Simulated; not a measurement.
# C6Ca8, a composed functional: a self-consistent calculation at fixed positions

Program: an electronic-structure code (development build), plane waves with its own PAW datasets. The cell is a known structure type with other elements put in, then strained and with its atoms displaced. It was generated, and needn't be a real material.

## Input

Lengths are in Å, energies in eV and positions fractional. Keys for the starting density, mixing and convergence are left out.

```yaml
crystal:
  lattice:
    - [0.089788, 4.518366, 4.524675]
    - [4.719291, 0.045813, 4.568651]
    - [4.701568, 4.544618, 0.063536]
  atoms:
    - { symbol: C, position: [0.614623, 0.630765, 0.61607] }
    - { symbol: C, position: [0.121731, 0.622032, 0.597251] }
    - { symbol: C, position: [0.642957, 0.632879, 0.099001] }
    - { symbol: C, position: [0.605877, 0.130515, 0.616307] }
    - { symbol: Ca, position: [0.388079, 0.375958, 0.375862] }
    - { symbol: Ca, position: [0.400986, 0.863443, 0.866507] }
    - { symbol: Ca, position: [0.376221, 0.375381, 0.865928] }
    - { symbol: Ca, position: [0.871516, 0.414102, 0.856832] }
    - { symbol: Ca, position: [0.874456, 0.378689, 0.385209] }
    - { symbol: Ca, position: [0.86575, 0.867581, 0.858972] }
    - { symbol: Ca, position: [0.403367, 0.845755, 0.376312] }
    - { symbol: Ca, position: [0.85714, 0.869129, 0.401214] }
    - { symbol: C, position: [0.004739, 0.993206, 0.983829] }
    - { symbol: C, position: [0.243888, 0.255645, 0.236372] }
kpoints:
  mp_grid: { grid: [4, 4, 4], shift: [0.0, 0.5, 0.0] }
magnetization:
  spin_polarized: false
scf:
  occupations: { method: fermi_dirac }
  lower_state_search: "off"
hamiltonian:
  pseudopotentials: { kind: paw }
  xc: { exchange: r2scan, correlation: pbesol }
basis:
  ecutwfc: 500
```

## Result

- Free energy: -16090.4840 eV per cell, -1149.3203 eV per atom (its zero depends on the PAW datasets)
- Energy extrapolated to zero smearing: -16090.2137 eV per cell
- Valence electrons: 104
- k-points at the start of the run: 32
- Spin: not polarised

Electrons near each atom are the smooth valence density's integral over a sphere (radii in Å: C 1.06, Ca 1.40). The spheres may overlap, only waves up to 11 Å⁻¹ are summed, and the values aren't ionic charges.

| Atom | Electrons |
|---|---|
| C 1 | 3.94 |
| C 2 | 3.91 |
| C 3 | 3.92 |
| C 4 | 3.89 |
| Ca 5 | 9.29 |
| Ca 6 | 9.39 |
| Ca 7 | 9.30 |
| Ca 8 | 9.33 |
| Ca 9 | 9.30 |
| Ca 10 | 9.32 |
| Ca 11 | 9.28 |
| Ca 12 | 9.33 |
| C 13 | 3.73 |
| C 14 | 3.92 |

Long-wave Fourier components of the smooth valence density, as its integral over the cell times exp(-iG·r), in electrons:

| h k l | d, Å | Re | Im |
|---|---|---|---|
| 1 1 1 | 5.343 | -3.39 | -4.25 |
| 0 1 0 | 5.272 | -5.02 | 5.32 |
| 0 0 1 | 5.245 | -4.75 | 4.77 |
| 1 0 0 | 5.207 | -4.88 | 4.88 |
| 0 1 1 | 4.664 | -1.30 | 0.46 |
| 1 1 0 | 4.514 | -4.53 | 0.09 |
| 1 0 1 | 4.508 | -1.25 | -0.47 |
| 1 2 1 | 3.282 | 6.08 | 0.71 |
| 1 1 2 | 3.267 | 5.56 | 0.19 |
| 1 -1 0 | 3.216 | 6.16 | 1.48 |
| 1 0 -1 | 3.206 | 5.81 | -1.74 |
| 2 1 1 | 3.196 | 5.59 | 0.27 |
| 0 1 -1 | 3.183 | 5.90 | -0.17 |
| 1 2 2 | 2.827 | 4.61 | -3.16 |

This state isn't known to be the ground state.
